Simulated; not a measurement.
# Zn6FeAu4, ωPBEh: a self-consistent calculation at fixed positions

Program: an electronic-structure code (development build), plane waves with its own PAW datasets. The system is an isolated atom, molecule or cluster in a periodic box.

## Input

Lengths are in Å, energies in eV and positions fractional. Keys for the starting density, mixing and convergence are left out.

```yaml
crystal:
  lattice:
    - [12.146462, 0.0, 0.0]
    - [0.0, 12.600857, 0.0]
    - [0.0, 0.0, 12.162159]
  atoms:
    - { symbol: Zn, position: [0.38373094, 0.418120313, 0.646623743] }
    - { symbol: Zn, position: [0.328816424, 0.543390984, 0.378097269] }
    - { symbol: Zn, position: [0.502470303, 0.683040924, 0.574752471] }
    - { symbol: Zn, position: [0.510188296, 0.316959076, 0.403471651] }
    - { symbol: Zn, position: [0.671183576, 0.453598392, 0.609227657] }
    - { symbol: Zn, position: [0.630475717, 0.565222687, 0.328392022] }
    - { symbol: Fe, position: [0.501676079, 0.499003195, 0.489171822] }
    - { symbol: Au, position: [0.359647175, 0.39583464, 0.465366854] }
    - { symbol: Au, position: [0.528730873, 0.531551204, 0.671607978] }
    - { symbol: Au, position: [0.473114893, 0.648181484, 0.399795672] }
    - { symbol: Au, position: [0.655435997, 0.410650643, 0.424029316] }
kpoints:
  mp_grid: { grid: [1, 1, 1], shift: [0, 0, 0] }
magnetization:
  spin_polarized: false
scf:
  occupations: { method: cold, width: 0.0555 }
hamiltonian:
  pseudopotentials: { kind: paw }
  xc: wpbeh
basis:
  ecutwfc: 420
```

## Result

- Free energy: -76939.1103 eV per cell, -6994.4646 eV per atom (its zero depends on the PAW datasets)
- Valence electrons: 164
- k-points at the start of the run: 1
- Spin: not polarised

Electrons near each atom are the smooth valence density's integral over a sphere (radii in Å: Zn 1.40, Fe 1.40, Au 1.40). The spheres may overlap, only waves up to 11 Å⁻¹ are summed, and the values aren't ionic charges.

| Atom | Electrons |
|---|---|
| Zn 1 | 11.58 |
| Zn 2 | 11.84 |
| Zn 3 | 11.70 |
| Zn 4 | 11.91 |
| Zn 5 | 11.76 |
| Zn 6 | 11.45 |
| Fe 7 | 16.99 |
| Au 8 | 18.44 |
| Au 9 | 18.35 |
| Au 10 | 18.35 |
| Au 11 | 18.29 |

Long-wave Fourier components of the smooth valence density, as its integral over the cell times exp(-iG·r), in electrons:

| h k l | d, Å | Re | Im |
|---|---|---|---|
| 0 1 0 | 12.601 | -128 | -4.02 |
| 0 0 1 | 12.162 | -123 | -11.2 |
| 1 0 0 | 12.146 | -125 | 3.12 |
| 0 1 1 | 8.751 | 95.1 | 11.2 |
| 0 1 -1 | 8.751 | 94.0 | 2.28 |
| 1 1 0 | 8.745 | 95.0 | -8.49 |
| 1 -1 0 | 8.745 | 94.3 | -0.36 |
| 1 0 1 | 8.594 | 93.5 | 5.06 |
| 1 0 -1 | 8.594 | 94.2 | -4.23 |
| 1 1 1 | 7.100 | -68.7 | -1.45 |
| 1 1 -1 | 7.100 | -73.3 | 5.36 |
| 1 -1 1 | 7.100 | -68.8 | 5.08 |
| 1 -1 -1 | 7.100 | -68.3 | -4.99 |
| 0 2 0 | 6.300 | 54.1 | 10.7 |

This state isn't known to be the ground state.
